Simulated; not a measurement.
# Ni2Cd2F6, a composed functional: a self-consistent calculation at fixed positions

Program: an electronic-structure code (development build), plane waves with its own PAW datasets. The cell is a known structure type with other elements put in, at an estimated volume. It was generated, and needn't be a real material.

## Input

Lengths are in Å, energies in eV and positions fractional. Keys for the starting density, mixing and convergence are left out.

```yaml
crystal:
  lattice:
    - [3.083296, 0.0, 0.0]
    - [1.541648, -5.116131, 0.0]
    - [0.0, 0.0, -7.525344]
  atoms:
    - { symbol: Ni, position: [0.0, 0.0, 0.0] }
    - { symbol: Ni, position: [0.0, 0.0, 0.5] }
    - { symbol: Cd, position: [0.254, 0.492, 0.75] }
    - { symbol: Cd, position: [0.746, 0.508, 0.25] }
    - { symbol: F, position: [0.9276, 0.1448, 0.75] }
    - { symbol: F, position: [0.0724, 0.8552, 0.25] }
    - { symbol: F, position: [0.6273, 0.7454, 0.9424] }
    - { symbol: F, position: [0.3727, 0.2546, 0.4424] }
    - { symbol: F, position: [0.3727, 0.2546, 0.0576] }
    - { symbol: F, position: [0.6273, 0.7454, 0.5576] }
kpoints:
  mp_grid: { grid: [6, 4, 3], shift: [0.0, 0.5, 0.0] }
magnetization:
  spin_polarized: false
scf:
  occupations: { method: gaussian, width: 0.1525 }
  lower_state_search: "off"
hamiltonian:
  pseudopotentials: { kind: paw }
  xc: { exchange: { b88: 0.75, pbe: 0.25 }, correlation: lyp }
basis:
  ecutwfc: 420
```

## Result

- Free energy: -33083.9805 eV per cell, -3308.3980 eV per atom (its zero depends on the PAW datasets)
- Energy extrapolated to zero smearing: -33083.9210 eV per cell
- Valence electrons: 118
- k-points at the start of the run: 24
- Spin: not polarised

Electrons near each atom are the smooth valence density's integral over a sphere (radii in Å: Ni 1.38, Cd 1.40, F 0.96). The spheres may overlap, only waves up to 11 Å⁻¹ are summed, and the values aren't ionic charges.

| Atom | Electrons |
|---|---|
| Ni 1 | 17.66 |
| Ni 2 | 17.66 |
| Cd 3 | 18.53 |
| Cd 4 | 18.53 |
| F 5 | 6.72 |
| F 6 | 6.72 |
| F 7 | 6.70 |
| F 8 | 6.70 |
| F 9 | 6.70 |
| F 10 | 6.70 |

Long-wave Fourier components of the smooth valence density, as its integral over the cell times exp(-iG·r), in electrons:

| h k l | d, Å | Re | Im |
|---|---|---|---|
| 0 1 0 | 5.116 | 5.26 | 0.00 |
| 0 1 1 | 4.231 | 2.56 | 0.00 |
| 0 1 -1 | 4.231 | -2.56 | 0.00 |
| 0 0 2 | 3.763 | 5.14 | 0.00 |
| 0 1 2 | 3.031 | 47.0 | 0.00 |
| 0 1 -2 | 3.031 | 47.0 | 0.00 |
| 1 0 0 | 2.952 | 20.9 | 0.00 |
| 1 1 0 | 2.952 | 20.9 | 0.00 |
| 1 0 1 | 2.748 | 15.4 | 0.00 |
| 1 0 -1 | 2.748 | -15.4 | 0.00 |
| 1 1 1 | 2.748 | -15.4 | 0.00 |
| 1 1 -1 | 2.748 | 15.4 | 0.00 |
| 0 2 0 | 2.558 | 26.6 | 0.00 |
| 0 2 1 | 2.422 | 7.30 | 0.00 |

This state isn't known to be the ground state.
